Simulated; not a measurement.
# F8Br4H4, r2SCAN: a self-consistent calculation at fixed positions

Program: an electronic-structure code (development build), plane waves with its own PAW datasets. The cell is a known structure type with other elements put in, at an estimated volume. It was generated, and needn't be a real material.

## Input

Lengths are in Å, energies in eV and positions fractional. Keys for the starting density, mixing and convergence are left out.

```yaml
crystal:
  lattice:
    - [0.0, 4.802423, 4.802423]
    - [4.802423, 0.0, 4.802423]
    - [4.802423, 4.802423, 0.0]
  atoms:
    - { symbol: F, position: [0.23899, 0.23899, 0.23899] }
    - { symbol: F, position: [0.21697, 0.76101, 0.76101] }
    - { symbol: F, position: [0.23899, 0.23899, 0.78303] }
    - { symbol: F, position: [0.76101, 0.21697, 0.76101] }
    - { symbol: F, position: [0.78303, 0.23899, 0.23899] }
    - { symbol: F, position: [0.76101, 0.76101, 0.76101] }
    - { symbol: F, position: [0.23899, 0.78303, 0.23899] }
    - { symbol: F, position: [0.76101, 0.76101, 0.21697] }
    - { symbol: Br, position: [0.0, 0.0, 0.0] }
    - { symbol: Br, position: [0.5, 0.0, 0.0] }
    - { symbol: Br, position: [0.0, 0.0, 0.5] }
    - { symbol: Br, position: [0.0, 0.5, 0.0] }
    - { symbol: H, position: [0.5, 0.5, 0.5] }
    - { symbol: H, position: [0.0, 0.5, 0.5] }
    - { symbol: H, position: [0.5, 0.5, 0.0] }
    - { symbol: H, position: [0.5, 0.0, 0.5] }
kpoints:
  mp_grid: { grid: [3, 3, 3], shift: [0.0, 0.0, 0.0] }
magnetization:
  spin_polarized: false
scf:
  occupations: { method: fermi_dirac }
  lower_state_search: "off"
hamiltonian:
  pseudopotentials: { kind: paw }
  xc: r2scan
basis:
  ecutwfc: 500
```

## Result

- Free energy: -17676.0979 eV per cell, -1104.7561 eV per atom (its zero depends on the PAW datasets)
- Energy extrapolated to zero smearing: -17675.7879 eV per cell
- Valence electrons: 88
- k-points at the start of the run: 4
- Spin: not polarised

Electrons near each atom are the smooth valence density's integral over a sphere (radii in Å: F 0.96, Br 1.40, H 0.66). The spheres may overlap, only waves up to 11 Å⁻¹ are summed, and the values aren't ionic charges.

| Atom | Electrons |
|---|---|
| F 1 | 6.57 |
| F 2 | 6.57 |
| F 3 | 6.57 |
| F 4 | 6.57 |
| F 5 | 6.57 |
| F 6 | 6.57 |
| F 7 | 6.57 |
| F 8 | 6.57 |
| Br 9 | 5.76 |
| Br 10 | 5.76 |
| Br 11 | 5.76 |
| Br 12 | 5.76 |
| H 13 | 0.35 |
| H 14 | 0.35 |
| H 15 | 0.35 |
| H 16 | 0.35 |

Long-wave Fourier components of the smooth valence density, as its integral over the cell times exp(-iG·r), in electrons:

| h k l | d, Å | Re | Im |
|---|---|---|---|
| 0 0 1 | 5.545 | 14.1 | 0.00 |
| 0 1 0 | 5.545 | 14.1 | 0.00 |
| 1 0 0 | 5.545 | 14.1 | 0.00 |
| 1 1 1 | 5.545 | -14.1 | 0.00 |
| 0 1 -1 | 3.396 | 0.86 | 0.00 |
| 1 0 -1 | 3.396 | 0.86 | 0.00 |
| 1 1 2 | 3.396 | -0.86 | 0.00 |
| 1 2 1 | 3.396 | -0.86 | 0.00 |
| 1 -1 0 | 3.396 | 0.86 | 0.00 |
| 2 1 1 | 3.396 | -0.86 | 0.00 |
| 0 1 2 | 2.896 | 2.67 | 0.00 |
| 0 2 1 | 2.896 | 2.67 | 0.00 |
| 1 0 2 | 2.896 | 2.67 | 0.00 |
| 1 1 -1 | 2.896 | -2.67 | 0.00 |

This state isn't known to be the ground state.
